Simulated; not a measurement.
# Mg2Si2O6, PBE: a self-consistent calculation at fixed positions

Program: an electronic-structure code (development build), plane waves with its own PAW datasets. The cell is a known structure type with other elements put in, then strained and with its atoms displaced. It was generated, and needn't be a real material.

## Input

Lengths are in Å, energies in eV and positions fractional. Keys for the starting density, mixing and convergence are left out.

```yaml
crystal:
  lattice:
    - [2.460622, 4.306627, -0.009353]
    - [-2.485928, 4.321237, -0.013868]
    - [-2.473304, 1.43284, 4.576182]
  atoms:
    - { symbol: Mg, position: [0.356318, 0.284623, 0.073304] }
    - { symbol: Mg, position: [0.650606, 0.732647, 0.915699] }
    - { symbol: Si, position: [0.169703, 0.690534, 0.464876] }
    - { symbol: Si, position: [0.846503, 0.312341, 0.526582] }
    - { symbol: O, position: [0.554025, 0.244389, 0.718093] }
    - { symbol: O, position: [0.203412, 0.840512, 0.728078] }
    - { symbol: O, position: [0.954423, 0.490842, 0.732634] }
    - { symbol: O, position: [0.446806, 0.766146, 0.279613] }
    - { symbol: O, position: [0.784348, 0.154648, 0.267454] }
    - { symbol: O, position: [0.063739, 0.496384, 0.27256] }
kpoints:
  mp_grid: { grid: [5, 5, 4], shift: [0.0, 0.0, 0.5] }
magnetization:
  spin_polarized: false
scf:
  occupations: { method: fermi_dirac }
  lower_state_search: "off"
hamiltonian:
  pseudopotentials: { kind: paw }
  xc: pbe
basis:
  ecutwfc: 420
```

## Result

- Free energy: -8534.9778 eV per cell, -853.4978 eV per atom (its zero depends on the PAW datasets)
- Energy extrapolated to zero smearing: -8534.9778 eV per cell
- Valence electrons: 64
- k-points at the start of the run: 50
- Spin: not polarised

Electrons near each atom are the smooth valence density's integral over a sphere (radii in Å: Mg 1.40, Si 1.40, O 0.95). The spheres may overlap, only waves up to 11 Å⁻¹ are summed, and the values aren't ionic charges.

| Atom | Electrons |
|---|---|
| Mg 1 | 9.69 |
| Mg 2 | 9.50 |
| Si 3 | 5.04 |
| Si 4 | 4.88 |
| O 5 | 5.84 |
| O 6 | 5.81 |
| O 7 | 5.78 |
| O 8 | 5.84 |
| O 9 | 5.78 |
| O 10 | 5.79 |

Long-wave Fourier components of the smooth valence density, as the integral over the cell of the density times exp(-iG·r), in electrons:

| h k l | d, Å | Re | Im |
|---|---|---|---|
| 0 0 1 | 4.582 | 5.74 | 0.40 |
| 1 1 0 | 4.122 | -6.05 | 1.33 |
| 0 1 1 | 4.101 | -5.66 | -0.31 |
| 1 0 0 | 4.086 | -5.14 | -0.31 |
| 0 1 0 | 3.654 | -7.35 | -0.23 |
| 1 1 1 | 3.645 | -8.45 | 0.47 |
| 1 0 -1 | 3.635 | -5.95 | -0.19 |
| 1 1 -1 | 2.695 | -11.8 | 1.03 |
| 0 1 2 | 2.680 | -11.5 | -0.21 |
| 1 0 1 | 2.678 | -10.2 | 0.55 |
| 1 2 1 | 2.493 | 4.56 | -1.77 |
| 2 1 0 | 2.480 | 2.70 | -0.82 |
| 1 -1 -1 | 2.473 | 0.66 | -0.17 |
| 0 1 -1 | 2.321 | 3.28 | -0.04 |

This state isn't known to be the ground state.
